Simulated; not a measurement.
# Li2NO6, RPBE: a self-consistent calculation at fixed positions

Program: an electronic-structure code (development build), plane waves with its own PAW datasets. The cell is a crystal's, with a point defect. It was generated, and needn't be a real material.

## Input

Lengths are in Å, energies in eV and positions fractional. Keys for the starting density, mixing and convergence are left out.

```yaml
crystal:
  lattice:
    - [1.891811, -4.436223, 0.051014]
    - [-0.144026, 2.641375, -3.788118]
    - [5.485631, -0.098462, 0.146952]
  atoms:
    - { symbol: Li, position: [0.998475, 0.993777, 0.005437] }
    - { symbol: Li, position: [0.003303, 0.493153, 0.508643] }
    - { symbol: "N", position: [0.516508, 0.778217, 0.742219] }
    - { symbol: O, position: [0.971465, 0.752412, 0.757629] }
    - { symbol: O, position: [0.475867, 0.210431, 0.757567] }
    - { symbol: O, position: [0.0334, 0.264333, 0.751135] }
    - { symbol: O, position: [0.021965, 0.244598, 0.239315] }
    - { symbol: O, position: [0.488074, 0.764486, 0.250501] }
    - { symbol: O, position: [0.001201, 0.737552, 0.240622] }
kpoints:
  mp_grid: { grid: [5, 5, 4], shift: [0.5, 0.5, 0.5] }
magnetization:
  spin_polarized: false
scf:
  occupations: { method: fermi_dirac, width: 0.0304 }
  lower_state_search: "off"
hamiltonian:
  pseudopotentials: { kind: paw }
  xc: rpbe
basis:
  ecutwfc: 420
```

## Result

- Free energy: -4184.9497 eV per cell, -464.9944 eV per atom (its zero depends on the PAW datasets)
- Energy extrapolated to zero smearing: -4184.9323 eV per cell
- Valence electrons: 47
- k-points at the start of the run: 50
- Spin: not polarised

Electrons near each atom are the smooth valence density's integral over a sphere (radii in Å: Li 1.40, N 1.02, O 0.95). The spheres may overlap, only waves up to 11 Å⁻¹ are summed, and the values aren't ionic charges.

| Atom | Electrons |
|---|---|
| Li 1 | 6.44 |
| Li 2 | 5.33 |
| N 3 | 3.94 |
| O 4 | 5.27 |
| O 5 | 5.24 |
| O 6 | 5.25 |
| O 7 | 5.25 |
| O 8 | 5.20 |
| O 9 | 5.20 |

Long-wave Fourier components of the smooth valence density, as its integral over the cell times exp(-iG·r), in electrons:

| h k l | d, Å | Re | Im |
|---|---|---|---|
| 0 0 1 | 4.898 | 1.00 | 4.07 |
| 1 -1 0 | 3.989 | 0.42 | 3.69 |
| 1 0 1 | 3.842 | 0.29 | -3.58 |
| 0 1 0 | 3.783 | 1.71 | 3.62 |
| 1 -1 1 | 3.615 | 10.1 | 0.20 |
| 1 0 0 | 3.611 | 10.1 | -1.57 |
| 0 1 1 | 3.353 | 9.78 | 0.89 |
| 1 -1 -1 | 2.747 | -1.22 | -1.46 |
| 0 1 -1 | 2.730 | -1.28 | -0.88 |
| 1 0 2 | 2.652 | -1.29 | 0.27 |
| 0 0 2 | 2.449 | -20.2 | -0.67 |
| 1 0 -1 | 2.432 | 1.03 | 2.41 |
| 2 -1 1 | 2.409 | -1.38 | 0.45 |
| 1 -1 2 | 2.400 | 0.62 | -2.26 |

This state isn't known to be the ground state.
